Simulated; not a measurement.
# CH2, r2SCAN: a self-consistent calculation at fixed positions

Program: an electronic-structure code (development build), plane waves with its own PAW datasets. The system is an isolated atom, molecule or cluster in a periodic box.

## Input

Lengths are in Å, energies in eV and positions fractional. Keys for the starting density, mixing and convergence are left out.

```yaml
crystal:
  lattice:
    - [10.564034, 0.0, 0.0]
    - [0.0, 9.337894, 0.0]
    - [0.0, 0.0, 10.403238]
  atoms:
    - { symbol: C, position: [0.467142643, 0.475008919, 0.460000356], spin: 2.0 }
    - { symbol: H, position: [0.444795545, 0.486013943, 0.560356873] }
    - { symbol: H, position: [0.555204455, 0.524991081, 0.439643127] }
kpoints:
  mp_grid: { grid: [1, 1, 1], shift: [0.0, 0.0, 0.0] }
magnetization:
  spin_polarized: true
scf:
  occupations: { method: fermi_dirac }
hamiltonian:
  pseudopotentials: { kind: paw }
  xc: r2scan
basis:
  ecutwfc: 500
```

## Result

- Free energy: -279.5680 eV per cell, -93.1893 eV per atom (its zero depends on the PAW datasets)
- Energy extrapolated to zero smearing: -279.5680 eV per cell
- Valence electrons: 6
- k-points at the start of the run: 1
- Spin: collinear
- Total spin moment of the cell: about 2.0 μB

Electrons near each atom are the smooth valence density's integral over a sphere (radii in Å: C 1.06, H 0.66). The spheres may overlap, only waves up to 11 Å⁻¹ are summed, and the values aren't ionic charges. The spin moments are the program's own, from other spheres that don't overlap.

| Atom | Electrons | Spin moment, μB |
|---|---|---|
| C 1 | 3.81 | 0.35 |
| H 2 | 0.88 | 0.01 |
| H 3 | 0.90 | 0.01 |

Long-wave Fourier components of the smooth valence density, as its integral over the cell times exp(-iG·r), in electrons:

| h k l | d, Å | Re | Im |
|---|---|---|---|
| 1 0 0 | 10.564 | -5.55 | -0.82 |
| 0 0 1 | 10.403 | -5.48 | -0.99 |
| 0 1 0 | 9.338 | -5.58 | -0.56 |
| 1 0 1 | 7.412 | 5.09 | 1.68 |
| 1 0 -1 | 7.412 | 5.05 | -0.17 |
| 1 1 0 | 6.996 | 5.00 | 1.28 |
| 1 -1 0 | 6.996 | 5.33 | 0.24 |
| 0 1 1 | 6.949 | 5.05 | 1.43 |
| 0 1 -1 | 6.949 | 5.17 | -0.40 |
| 1 1 1 | 5.806 | -4.55 | -2.00 |
| 1 1 -1 | 5.806 | -4.61 | -0.35 |
| 1 -1 1 | 5.806 | -4.96 | -1.10 |
| 1 -1 -1 | 5.806 | -4.80 | 0.66 |
| 2 0 0 | 5.282 | 4.38 | 1.36 |

This state isn't known to be the ground state.
